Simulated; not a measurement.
# Zn2Ce2, PBE +U: a self-consistent calculation at fixed positions

Program: an electronic-structure code (development build), plane waves with its own PAW datasets. The cell matches entry 1524573 of the Crystallography Open Database, at 1.018 times its volume per atom.

## Input

Lengths are in Å, energies in eV and positions fractional. Keys for the starting density, mixing and convergence are left out.

```yaml
crystal:
  lattice:
    - [3.71941602, 0.0, 0.0]
    - [0.0, 3.71941602, 0.0]
    - [0.0, 0.0, 7.43883205]
  atoms:
    - { symbol: Zn, position: [0.5, 0.5, 0.25] }
    - { symbol: Zn, position: [0.5, 0.5, 0.75] }
    - { symbol: Ce, position: [0.0, 0.0, 0.0], spin: 1.0 }
    - { symbol: Ce, position: [0.0, 0.0, 0.5], spin: -1.0 }
kpoints:
  mp_grid: { grid: [5, 5, 3], shift: [0.0, 0.0, 0.5] }
magnetization:
  spin_polarized: true
scf:
  occupations: { method: fermi_dirac }
hamiltonian:
  pseudopotentials: { kind: paw }
  xc: pbe
  hubbard: { projectors: atomic, sites: [{ species: Ce, l: f, u_eff: 2.4 }] }
basis:
  ecutwfc: 420
```

## Result

- Free energy: -19789.2012 eV per cell, -4947.3003 eV per atom (its zero depends on the PAW datasets)
- Energy extrapolated to zero smearing: -19789.1467 eV per cell
- Valence electrons: 48
- k-points at the start of the run: 12
- Spin: collinear
- Total spin moment of the cell: about 0.0 μB

Electrons near each atom are the smooth valence density's integral over a sphere (radii in Å: Zn 1.40, Ce 1.40). The spheres may overlap, only waves up to 11 Å⁻¹ are summed, and the values aren't ionic charges. The spin moments are the program's own, from other spheres that don't overlap.

| Atom | Electrons | Spin moment, μB |
|---|---|---|
| Zn 1 | 11.22 | 0.00 |
| Zn 2 | 11.22 | 0.00 |
| Ce 3 | 9.36 | 0.99 |
| Ce 4 | 9.36 | -0.99 |

Long-wave Fourier components of the smooth valence density, as its integral over the cell times exp(-iG·r), in electrons:

| h k l | d, Å | Re | Im |
|---|---|---|---|
| 0 0 2 | 3.719 | -6.44 | 0.00 |
| 0 1 0 | 3.719 | -6.45 | 0.00 |
| 1 0 0 | 3.719 | -6.45 | 0.00 |
| 0 1 2 | 2.630 | 22.6 | 0.00 |
| 0 1 -2 | 2.630 | 22.6 | 0.00 |
| 1 0 2 | 2.630 | 22.6 | 0.00 |
| 1 0 -2 | 2.630 | 22.6 | 0.00 |
| 1 1 0 | 2.630 | 22.6 | 0.00 |
| 1 -1 0 | 2.630 | 22.6 | 0.00 |
| 1 1 2 | 2.147 | -9.13 | 0.00 |
| 1 1 -2 | 2.147 | -9.13 | 0.00 |
| 1 -1 2 | 2.147 | -9.13 | 0.00 |
| 1 -1 -2 | 2.147 | -9.13 | 0.00 |
| 0 0 4 | 1.860 | 14.0 | 0.00 |

This state isn't known to be the ground state. An open f shell has many self-consistent states, and a run often ends in a higher one.
